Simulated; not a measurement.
# S2CrFe, PBE +U: a self-consistent calculation at fixed positions

Program: an electronic-structure code (development build), plane waves with its own PAW datasets. The cell is a known structure type with other elements put in, at an estimated volume. It was generated, and needn't be a real material.

## Input

Lengths are in Å, energies in eV and positions fractional. Keys for the starting density, mixing and convergence are left out.

```yaml
crystal:
  lattice:
    - [1.74718742, 3.0262174, 0.0]
    - [-1.74718742, 3.0262174, 0.0]
    - [-1.74718742, 1.00873544, 6.2942783]
  atoms:
    - { symbol: S, position: [0.26, 0.48, 0.78] }
    - { symbol: Cr, position: [0.86, 0.28, 0.58] }
    - { symbol: S, position: [0.13, 0.74, 0.39] }
    - { symbol: Fe, position: [0.0, 0.0, 0.0] }
kpoints:
  mp_grid: { grid: [6, 6, 3], shift: [0.0, 0.5, 0.5] }
magnetization:
  spin_polarized: false
scf:
  occupations: { method: fermi_dirac }
hamiltonian:
  pseudopotentials: { kind: paw }
  xc: pbe
  hubbard:
    projectors: all-electron-ortho-atomic
    sites:
      - { species: Cr, l: d, u: 3.43, j: 0.51 }
      - { species: Fe, l: d, u: 4.55, j: 0.5 }
basis:
  ecutwfc: 420
```

## Result

- Free energy: -9655.2900 eV per cell, -2413.8225 eV per atom (its zero depends on the PAW datasets)
- Energy extrapolated to zero smearing: -9655.2647 eV per cell
- Valence electrons: 42
- k-points at the start of the run: 33
- Spin: not polarised

Electrons near each atom are the smooth valence density's integral over a sphere (radii in Å: S 1.32, Cr 1.40, Fe 1.40). The spheres may overlap, only waves up to 11 Å⁻¹ are summed, and the values aren't ionic charges.

| Atom | Electrons |
|---|---|
| S 1 | 5.63 |
| Cr 2 | 13.75 |
| S 3 | 5.53 |
| Fe 4 | 15.38 |

Eigenvalues of the Hubbard occupation matrices (for one spin):

- Cr 2 3d: 0.26 0.36 0.36 0.79 0.82
- Fe 4 3d: 0.23 0.33 0.92 0.96 0.97

Long-wave Fourier components of the smooth valence density, as its integral over the cell times exp(-iG·r), in electrons:

| h k l | d, Å | Re | Im |
|---|---|---|---|
| 0 0 1 | 6.294 | 0.69 | 7.70 |
| 0 0 2 | 3.147 | 14.7 | -4.28 |
| 0 1 1 | 2.988 | 19.1 | 2.79 |
| 1 0 0 | 2.988 | 19.0 | 2.75 |
| 1 1 0 | 2.988 | 19.0 | -2.75 |
| 0 1 0 | 2.882 | 6.84 | -6.83 |
| 1 0 -1 | 2.882 | 6.94 | -6.94 |
| 1 1 1 | 2.882 | 6.94 | 6.94 |
| 0 1 2 | 2.548 | 2.55 | -3.19 |
| 1 0 1 | 2.548 | 2.51 | -3.32 |
| 1 1 -1 | 2.548 | 2.51 | 3.32 |
| 0 1 -1 | 2.362 | 5.99 | 7.62 |
| 1 0 -2 | 2.362 | 6.04 | 7.53 |
| 1 1 2 | 2.362 | 6.04 | -7.53 |

This state isn't known to be the ground state.
